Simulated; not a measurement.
# LiGaO4Si, PBE: a self-consistent calculation at fixed positions

Program: an electronic-structure code (development build), plane waves with its own PAW datasets. The cell is a known structure type with other elements put in, at an estimated volume. It was generated, and needn't be a real material.

## Input

Lengths are in Å, energies in eV and positions fractional. Keys for the starting density, mixing and convergence are left out.

```yaml
crystal:
  lattice:
    - [0.0, 4.668418, 0.0]
    - [4.668418, 0.0, 0.0]
    - [2.334209, 2.334209, -3.613035]
  atoms:
    - { symbol: Li, position: [0.5, 0.5, 0.0] }
    - { symbol: Ga, position: [0.75, 0.25, 0.5] }
    - { symbol: O, position: [0.283, 0.3984, 0.743] }
    - { symbol: O, position: [0.6016, 0.026, 0.257] }
    - { symbol: O, position: [0.974, 0.8586, 0.743] }
    - { symbol: O, position: [0.1414, 0.717, 0.257] }
    - { symbol: Si, position: [0.0, 0.0, 0.0] }
kpoints:
  mp_grid: { grid: [5, 5, 5], shift: [0.0, 0.0, 0.5] }
magnetization:
  spin_polarized: false
scf:
  occupations: { method: fermi_dirac, width: 0.0815 }
  lower_state_search: "off"
hamiltonian:
  pseudopotentials: { kind: paw }
  xc: pbe
basis:
  ecutwfc: 420
```

## Result

- Free energy: -6894.9001 eV per cell, -984.9857 eV per atom (its zero depends on the PAW datasets)
- Energy extrapolated to zero smearing: -6894.9000 eV per cell
- Valence electrons: 44
- k-points at the start of the run: 21
- Spin: not polarised

Electrons near each atom are the smooth valence density's integral over a sphere (radii in Å: Li 1.40, Ga 1.40, O 0.95, Si 1.40). The spheres may overlap, only waves up to 11 Å⁻¹ are summed, and the values aren't ionic charges.

| Atom | Electrons |
|---|---|
| Li 1 | 2.92 |
| Ga 2 | 11.72 |
| O 3 | 5.63 |
| O 4 | 5.63 |
| O 5 | 5.63 |
| O 6 | 5.63 |
| Si 7 | 5.91 |

Long-wave Fourier components of the smooth valence density, as the integral over the cell of the density times exp(-iG·r), in electrons:

| h k l | d, Å | Re | Im |
|---|---|---|---|
| 0 1 0 | 3.921 | 2.67 | -4.93 |
| 0 1 1 | 3.921 | 2.67 | 4.93 |
| 1 0 0 | 3.921 | 2.67 | 4.93 |
| 1 0 1 | 3.921 | 2.67 | -4.93 |
| 0 0 1 | 3.613 | -7.14 | 0.00 |
| 1 1 1 | 3.301 | -7.55 | 0.00 |
| 1 -1 0 | 3.301 | -7.55 | 0.00 |
| 1 1 0 | 2.437 | 10.1 | 12.5 |
| 1 1 2 | 2.437 | 10.1 | -12.5 |
| 1 -1 1 | 2.437 | 10.1 | 12.5 |
| 1 -1 -1 | 2.437 | 10.1 | -12.5 |
| 0 1 2 | 2.141 | -3.58 | -10.3 |
| 0 1 -1 | 2.141 | -3.58 | 10.3 |
| 1 0 2 | 2.141 | -3.58 | 10.3 |

This state isn't known to be the ground state.
